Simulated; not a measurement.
# Cr2O4, r2SCAN: a self-consistent calculation at fixed positions

Program: an electronic-structure code (development build), plane waves with its own PAW datasets. The cell is a known structure type with other elements put in, at an estimated volume. It was generated, and needn't be a real material.

## Input

Lengths are in Å, energies in eV and positions fractional. Keys for the starting density, mixing and convergence are left out.

```yaml
crystal:
  lattice:
    - [4.52000733, 0.0, 0.0]
    - [0.0, 4.52000733, 0.0]
    - [0.0, 0.0, 2.9712344]
  atoms:
    - { symbol: Cr, position: [0.0, 0.0, 0.0], spin: 2.0 }
    - { symbol: Cr, position: [0.5, 0.5, 0.5], spin: 2.0 }
    - { symbol: O, position: [0.304, 0.304, 0.0] }
    - { symbol: O, position: [0.696, 0.696, 0.0] }
    - { symbol: O, position: [0.804, 0.196, 0.5] }
    - { symbol: O, position: [0.196, 0.804, 0.5] }
kpoints:
  mp_grid: { grid: [4, 4, 6], shift: [0.5, 0.5, 0.0] }
magnetization:
  spin_polarized: true
scf:
  occupations: { method: gaussian, width: 0.0862 }
hamiltonian:
  pseudopotentials: { kind: paw }
  xc: r2scan
basis:
  ecutwfc: 500
```

## Result

- Free energy: -9042.2569 eV per cell, -1507.0428 eV per atom (its zero depends on the PAW datasets)
- Energy extrapolated to zero smearing: -9042.2554 eV per cell
- Valence electrons: 52
- k-points at the start of the run: 12
- Spin: collinear
- Total spin moment of the cell: about 4.0 μB

Electrons near each atom are the smooth valence density's integral over a sphere (radii in Å: Cr 1.40, O 0.95). The spheres may overlap, only waves up to 11 Å⁻¹ are summed, and the values aren't ionic charges. The spin moments are the program's own, from other spheres that don't overlap.

| Atom | Electrons | Spin moment, μB |
|---|---|---|
| Cr 1 | 14.25 | 1.94 |
| Cr 2 | 14.25 | 1.94 |
| O 3 | 5.72 | -0.16 |
| O 4 | 5.72 | -0.16 |
| O 5 | 5.72 | -0.16 |
| O 6 | 5.72 | -0.16 |

Long-wave Fourier components of the smooth valence density, as its integral over the cell times exp(-iG·r), in electrons:

| h k l | d, Å | Re | Im |
|---|---|---|---|
| 1 1 0 | 3.196 | 21.1 | 0.00 |
| 1 -1 0 | 3.196 | 21.1 | 0.00 |
| 0 1 1 | 2.483 | 10.9 | 0.00 |
| 0 1 -1 | 2.483 | 10.9 | 0.00 |
| 1 0 1 | 2.483 | 10.9 | 0.00 |
| 1 0 -1 | 2.483 | 10.9 | 0.00 |
| 0 2 0 | 2.260 | 3.95 | 0.00 |
| 2 0 0 | 2.260 | 3.95 | 0.00 |
| 1 1 1 | 2.176 | -12.0 | 0.00 |
| 1 1 -1 | 2.176 | -12.0 | 0.00 |
| 1 -1 1 | 2.176 | 12.0 | 0.00 |
| 1 -1 -1 | 2.176 | 12.0 | 0.00 |
| 1 2 0 | 2.021 | 7.30 | 0.00 |
| 1 -2 0 | 2.021 | -7.30 | 0.00 |

This state isn't known to be the ground state.
